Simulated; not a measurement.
# Pd4Sb4Se4As, PBE: a self-consistent calculation at fixed positions

Program: an electronic-structure code (development build), plane waves with its own PAW datasets. The cell is a crystal's, with a point defect. It was generated, and needn't be a real material.

## Input

Lengths are in Å, energies in eV and positions fractional. Keys for the starting density, mixing and convergence are left out.

```yaml
crystal:
  lattice:
    - [6.598598, 0.008864, 0.011124]
    - [0.008864, 6.298087, -0.032023]
    - [0.011124, -0.032023, 6.595366]
  atoms:
    - { symbol: Pd, position: [0.238169, 0.7515, 0.22927] }
    - { symbol: Pd, position: [0.253814, 0.232971, 0.771294] }
    - { symbol: Pd, position: [0.750763, 0.784328, 0.735965] }
    - { symbol: Pd, position: [0.755835, 0.271409, 0.283663] }
    - { symbol: Sb, position: [0.121382, 0.139861, 0.107979] }
    - { symbol: Sb, position: [0.359603, 0.889113, 0.657657] }
    - { symbol: Sb, position: [0.633111, 0.382323, 0.879022] }
    - { symbol: Sb, position: [0.862139, 0.610684, 0.367652] }
    - { symbol: Se, position: [0.645555, 0.880572, 0.138283] }
    - { symbol: Se, position: [0.87427, 0.104943, 0.634504] }
    - { symbol: Se, position: [0.111483, 0.613296, 0.861251] }
    - { symbol: Se, position: [0.373168, 0.368837, 0.365577] }
    - { symbol: As, position: [0.43127, 0.704468, 0.975453] }
kpoints:
  mp_grid: { grid: [3, 3, 3], shift: [0.5, 0.5, 0.0] }
magnetization:
  spin_polarized: false
scf:
  occupations: { method: fermi_dirac }
  lower_state_search: "off"
hamiltonian:
  pseudopotentials: { kind: paw }
  xc: pbe
basis:
  ecutwfc: 420
```

## Result

- Free energy: -80559.8082 eV per cell, -6196.9083 eV per atom (its zero depends on the PAW datasets)
- Energy extrapolated to zero smearing: -80559.7176 eV per cell
- Valence electrons: 211
- k-points at the start of the run: 14
- Spin: not polarised

Electrons near each atom are the smooth valence density's integral over a sphere (radii in Å: Pd 1.40, Sb 1.40, Se 1.40, As 1.40). The spheres may overlap, only waves up to 11 Å⁻¹ are summed, and the values aren't ionic charges.

| Atom | Electrons |
|---|---|
| Pd 1 | 17.60 |
| Pd 2 | 17.54 |
| Pd 3 | 17.51 |
| Pd 4 | 17.48 |
| Sb 5 | 13.10 |
| Sb 6 | 13.29 |
| Sb 7 | 13.11 |
| Sb 8 | 13.20 |
| Se 9 | 15.34 |
| Se 10 | 15.12 |
| Se 11 | 15.15 |
| Se 12 | 14.90 |
| As 13 | 15.34 |

Long-wave Fourier components of the smooth valence density, as its integral over the cell times exp(-iG·r), in electrons:

| h k l | d, Å | Re | Im |
|---|---|---|---|
| 1 0 0 | 6.599 | -7.64 | -3.04 |
| 0 0 1 | 6.595 | 15.9 | 4.50 |
| 0 1 0 | 6.298 | -0.70 | 10.4 |
| 1 0 1 | 4.673 | -6.04 | -11.2 |
| 1 0 -1 | 4.657 | -14.0 | -15.2 |
| 0 1 -1 | 4.577 | -0.42 | 6.16 |
| 1 1 0 | 4.562 | 5.02 | -4.70 |
| 1 -1 0 | 4.550 | 0.73 | 12.6 |
| 0 1 1 | 4.532 | -6.77 | 24.0 |
| 1 -1 1 | 3.762 | -5.94 | 31.4 |
| 1 1 -1 | 3.760 | 2.83 | 8.83 |
| 1 1 1 | 3.744 | 2.61 | -29.3 |
| 1 -1 -1 | 3.728 | 0.65 | -7.20 |
| 2 0 0 | 3.299 | -48.1 | 8.25 |

This state isn't known to be the ground state.
